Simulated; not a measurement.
# Yb2Cu2Si2, r2SCAN: a self-consistent calculation at fixed positions

Program: an electronic-structure code (development build), plane waves with its own PAW datasets. The cell is strained, with displaced atoms. It was generated, and needn't be a real material.

## Input

Lengths are in Å, energies in eV and positions fractional. Keys for the starting density, mixing and convergence are left out.

```yaml
crystal:
  lattice:
    - [2.090664, 3.644492, 0.02932]
    - [-2.123379, 3.66338, 0.02022]
    - [0.015754, 0.049516, 7.354478]
  atoms:
    - { symbol: Yb, position: [0.983236, 0.968237, 0.995368], spin: 1.0 }
    - { symbol: Yb, position: [0.030236, 0.940354, 0.478095], spin: -1.0 }
    - { symbol: Cu, position: [0.297647, 0.343798, 0.295153], spin: 1.0 }
    - { symbol: Cu, position: [0.616381, 0.618195, 0.769371], spin: -1.0 }
    - { symbol: Si, position: [0.304919, 0.31248, 0.737881] }
    - { symbol: Si, position: [0.623803, 0.653978, 0.259336] }
kpoints:
  mp_grid: { grid: [5, 5, 3], shift: [0.5, 0.5, 0.0] }
magnetization:
  spin_polarized: true
scf:
  occupations: { method: fermi_dirac, width: 0.1416 }
hamiltonian:
  pseudopotentials: { kind: paw }
  xc: r2scan
basis:
  ecutwfc: 500
```

## Result

- Free energy: -42155.1751 eV per cell, -7025.8625 eV per atom (its zero depends on the PAW datasets)
- Energy extrapolated to zero smearing: -42154.9008 eV per cell
- Valence electrons: 94
- k-points at the start of the run: 38
- Spin: collinear
- Total spin moment of the cell: about 0.0 μB

Electrons near each atom are the smooth valence density's integral over a sphere (radii in Å: Yb 1.40, Cu 1.40, Si 1.40). The spheres may overlap, only waves up to 11 Å⁻¹ are summed, and the values aren't ionic charges. The spin moments are the program's own, from other spheres that don't overlap.

| Atom | Electrons | Spin moment, μB |
|---|---|---|
| Yb 1 | 21.98 | 0.23 |
| Yb 2 | 22.13 | -0.28 |
| Cu 3 | 18.83 | 0.00 |
| Cu 4 | 18.75 | 0.00 |
| Si 5 | 3.42 | 0.00 |
| Si 6 | 3.47 | 0.00 |

Long-wave Fourier components of the smooth valence density, as its integral over the cell times exp(-iG·r), in electrons:

| h k l | d, Å | Re | Im |
|---|---|---|---|
| 0 0 1 | 7.354 | -3.13 | -1.81 |
| 0 0 2 | 3.677 | 3.61 | 18.3 |
| 0 1 0 | 3.665 | 12.7 | 7.70 |
| 1 1 0 | 3.654 | 25.2 | 4.78 |
| 1 0 0 | 3.636 | 17.7 | -6.52 |
| 1 1 1 | 3.290 | 26.9 | 4.91 |
| 0 1 1 | 3.284 | -16.9 | -2.47 |
| 0 1 -1 | 3.276 | 21.1 | 6.42 |
| 1 0 1 | 3.273 | -21.8 | 2.18 |
| 1 1 -1 | 3.255 | -21.6 | -11.1 |
| 1 0 -1 | 3.246 | 22.5 | 18.5 |
| 1 1 2 | 2.609 | 31.6 | 12.2 |
| 0 1 2 | 2.599 | 46.7 | 7.04 |
| 1 0 2 | 2.599 | 48.1 | 1.42 |

This state isn't known to be the ground state.
